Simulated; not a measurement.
# BaYNiO5, a composed functional: a self-consistent calculation at fixed positions

Program: an electronic-structure code (development build), plane waves with its own PAW datasets. The cell is a crystal's, with a point defect. It was generated, and needn't be a real material.

## Input

Lengths are in Å, energies in eV and positions fractional. Keys for the starting density, mixing and convergence are left out.

```yaml
crystal:
  lattice:
    - [0.086107, 5.835492, 0.070011]
    - [3.723342, 0.056214, 0.014948]
    - [1.882223, 2.877051, -5.611602]
  atoms:
    - { symbol: Ba, position: [0.498853, 0.009511, 0.999096] }
    - { symbol: "Y", position: [0.816171, 0.806793, 0.394416] }
    - { symbol: Ni, position: [0.984909, 0.508688, 0.996473] }
    - { symbol: O, position: [0.389831, 0.65229, 0.701689] }
    - { symbol: O, position: [0.915224, 0.652953, 0.704957] }
    - { symbol: O, position: [0.608113, 0.342424, 0.305018] }
    - { symbol: O, position: [0.10418, 0.369431, 0.291696] }
    - { symbol: O, position: [0.978635, 0.978053, 0.008082] }
kpoints:
  mp_grid: { grid: [4, 5, 3], shift: [0.0, 0.5, 0.0] }
magnetization:
  spin_polarized: false
scf:
  occupations: { method: fermi_dirac }
  lower_state_search: "off"
hamiltonian:
  pseudopotentials: { kind: paw }
  xc: { exchange: r2scan, correlation: pbesol }
basis:
  ecutwfc: 500
```

## Result

- Free energy: -18541.2584 eV per cell, -2317.6573 eV per atom (its zero depends on the PAW datasets)
- Energy extrapolated to zero smearing: -18541.1574 eV per cell
- Valence electrons: 69
- k-points at the start of the run: 31
- Spin: not polarised

Electrons near each atom are the smooth valence density's integral over a sphere (radii in Å: Ba 1.40, Y 1.40, Ni 1.38, O 0.95). The spheres may overlap, only waves up to 11 Å⁻¹ are summed, and the values aren't ionic charges.

| Atom | Electrons |
|---|---|
| Ba 1 | 7.33 |
| Y 2 | 8.94 |
| Ni 3 | 17.94 |
| O 4 | 5.44 |
| O 5 | 5.50 |
| O 6 | 5.53 |
| O 7 | 5.55 |
| O 8 | 5.77 |

Long-wave Fourier components of the smooth valence density, as its integral over the cell times exp(-iG·r), in electrons:

| h k l | d, Å | Re | Im |
|---|---|---|---|
| 0 0 1 | 5.653 | 15.5 | -5.03 |
| 1 0 0 | 5.235 | 18.7 | 8.90 |
| 1 0 1 | 5.133 | 17.7 | -5.16 |
| 0 1 0 | 3.543 | -14.5 | 7.24 |
| 0 1 1 | 3.528 | -14.7 | -4.73 |
| 1 0 -1 | 3.200 | 9.07 | -0.97 |
| 1 1 1 | 3.181 | -7.79 | -0.21 |
| 1 0 2 | 3.131 | 8.26 | 5.27 |
| 1 -1 0 | 3.096 | -8.45 | -2.58 |
| 2 0 1 | 2.916 | 7.95 | 3.99 |
| 0 0 2 | 2.826 | 7.21 | 4.98 |
| 1 1 0 | 2.795 | -15.2 | 5.37 |
| 1 1 2 | 2.749 | -15.2 | -3.40 |
| 1 -1 -1 | 2.723 | -14.5 | 1.49 |

This state isn't known to be the ground state.
